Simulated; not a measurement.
# In2Si2O7, r2SCAN: a self-consistent calculation at fixed positions

Program: an electronic-structure code (development build), plane waves with its own PAW datasets. The cell matches entry 8101227 of the Crystallography Open Database, at 1.038 times its volume per atom.

## Input

Lengths are in Å, energies in eV and positions fractional. Keys for the starting density, mixing and convergence are left out.

```yaml
crystal:
  lattice:
    - [3.354962, 4.356488, 0.0]
    - [3.354962, -4.356488, 0.0]
    - [1.06739, 0.0, -4.645574]
  atoms:
    - { symbol: In, position: [0.30771, 0.69229, 0.0] }
    - { symbol: In, position: [0.69229, 0.30771, 0.0] }
    - { symbol: Si, position: [0.2203, 0.2203, 0.5899] }
    - { symbol: Si, position: [0.7797, 0.7797, 0.4101] }
    - { symbol: O, position: [0.0, 0.0, 0.5] }
    - { symbol: O, position: [0.3902, 0.3902, 0.2823] }
    - { symbol: O, position: [0.6098, 0.6098, 0.7177] }
    - { symbol: O, position: [0.3912, 0.0784, 0.7817] }
    - { symbol: O, position: [0.9216, 0.6088, 0.2183] }
    - { symbol: O, position: [0.6088, 0.9216, 0.2183] }
    - { symbol: O, position: [0.0784, 0.3912, 0.7817] }
kpoints:
  mp_grid: { grid: [4, 4, 4], shift: [0.0, 0.0, 0.5] }
magnetization:
  spin_polarized: false
scf:
  occupations: { method: fermi_dirac }
  lower_state_search: "off"
hamiltonian:
  pseudopotentials: { kind: paw }
  xc: r2scan
basis:
  ecutwfc: 500
```

## Result

- Free energy: -16491.1889 eV per cell, -1499.1990 eV per atom (its zero depends on the PAW datasets)
- Energy extrapolated to zero smearing: -16491.1889 eV per cell
- Valence electrons: 76
- k-points at the start of the run: 20
- Spin: not polarised

Electrons near each atom are the smooth valence density's integral over a sphere (radii in Å: In 1.40, Si 1.40, O 0.95). The spheres may overlap, only waves up to 11 Å⁻¹ are summed, and the values aren't ionic charges.

| Atom | Electrons |
|---|---|
| In 1 | 11.45 |
| In 2 | 11.45 |
| Si 3 | 6.87 |
| Si 4 | 6.87 |
| O 5 | 6.01 |
| O 6 | 5.88 |
| O 7 | 5.88 |
| O 8 | 5.84 |
| O 9 | 5.84 |
| O 10 | 5.84 |
| O 11 | 5.84 |

Long-wave Fourier components of the smooth valence density, as its integral over the cell times exp(-iG·r), in electrons:

| h k l | d, Å | Re | Im |
|---|---|---|---|
| 0 1 0 | 5.230 | -8.30 | 0.00 |
| 1 0 0 | 5.230 | -8.30 | 0.00 |
| 0 0 1 | 4.646 | 12.8 | 0.00 |
| 1 -1 0 | 4.356 | -2.62 | 0.00 |
| 0 1 1 | 3.831 | -3.79 | 0.00 |
| 1 0 1 | 3.831 | -3.79 | 0.00 |
| 1 1 0 | 3.270 | 1.62 | 0.00 |
| 0 1 -1 | 3.200 | -14.4 | 0.00 |
| 1 0 -1 | 3.200 | -14.4 | 0.00 |
| 1 -1 1 | 3.178 | -21.4 | 0.00 |
| 1 -1 -1 | 3.178 | -21.4 | 0.00 |
| 1 1 1 | 3.010 | 20.4 | 0.00 |
| 1 -2 0 | 2.654 | 8.37 | 0.00 |
| 2 -1 0 | 2.654 | 8.37 | 0.00 |

This state isn't known to be the ground state.
